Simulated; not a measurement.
# F6HfV, r2SCAN: a self-consistent calculation at fixed positions

Program: an electronic-structure code (development build), plane waves with its own PAW datasets. The cell is a known structure type with other elements put in, at an estimated volume. It was generated, and needn't be a real material.

## Input

Lengths are in Å, energies in eV and positions fractional. Keys for the starting density, mixing and convergence are left out.

```yaml
crystal:
  lattice:
    - [0.0, 4.06805519, 4.06805519]
    - [4.06805519, 0.0, 4.06805519]
    - [4.06805519, 4.06805519, 0.0]
  atoms:
    - { symbol: F, position: [0.24575, 0.75425, 0.24575] }
    - { symbol: F, position: [0.24575, 0.75425, 0.75425] }
    - { symbol: F, position: [0.75425, 0.24575, 0.75425] }
    - { symbol: F, position: [0.75425, 0.24575, 0.24575] }
    - { symbol: F, position: [0.24575, 0.24575, 0.75425] }
    - { symbol: F, position: [0.75425, 0.75425, 0.24575] }
    - { symbol: Hf, position: [0.0, 0.0, 0.0] }
    - { symbol: V, position: [0.5, 0.5, 0.5] }
kpoints:
  mp_grid: { grid: [4, 4, 4], shift: [0.0, 0.0, 0.0] }
magnetization:
  spin_polarized: false
scf:
  occupations: { method: fermi_dirac }
  lower_state_search: "off"
hamiltonian:
  pseudopotentials: { kind: paw }
  xc: r2scan
basis:
  ecutwfc: 500
```

## Result

- Free energy: -23518.1440 eV per cell, -2939.7680 eV per atom (its zero depends on the PAW datasets)
- Energy extrapolated to zero smearing: -23517.9641 eV per cell
- Valence electrons: 81
- k-points at the start of the run: 8
- Spin: not polarised

Electrons near each atom are the smooth valence density's integral over a sphere (radii in Å: F 0.96, Hf 1.40, V 1.40). The spheres may overlap, only waves up to 11 Å⁻¹ are summed, and the values aren't ionic charges.

| Atom | Electrons |
|---|---|
| F 1 | 6.79 |
| F 2 | 6.79 |
| F 3 | 6.79 |
| F 4 | 6.79 |
| F 5 | 6.79 |
| F 6 | 6.79 |
| Hf 7 | 24.49 |
| V 8 | 12.17 |

Long-wave Fourier components of the smooth valence density, as its integral over the cell times exp(-iG·r), in electrons:

| h k l | d, Å | Re | Im |
|---|---|---|---|
| 0 0 1 | 4.697 | 11.9 | 0.00 |
| 0 1 0 | 4.697 | 11.9 | 0.00 |
| 1 0 0 | 4.697 | 11.9 | 0.00 |
| 1 1 1 | 4.697 | 11.9 | 0.00 |
| 0 1 1 | 4.068 | 42.3 | 0.00 |
| 1 0 1 | 4.068 | 42.3 | 0.00 |
| 1 1 0 | 4.068 | 42.3 | 0.00 |
| 0 1 -1 | 2.877 | 14.2 | 0.00 |
| 1 0 -1 | 2.877 | 14.2 | 0.00 |
| 1 1 2 | 2.877 | 14.2 | 0.00 |
| 1 2 1 | 2.877 | 14.2 | 0.00 |
| 1 -1 0 | 2.877 | 14.2 | 0.00 |
| 2 1 1 | 2.877 | 14.2 | 0.00 |
| 0 1 2 | 2.453 | 7.58 | 0.00 |

This state isn't known to be the ground state.
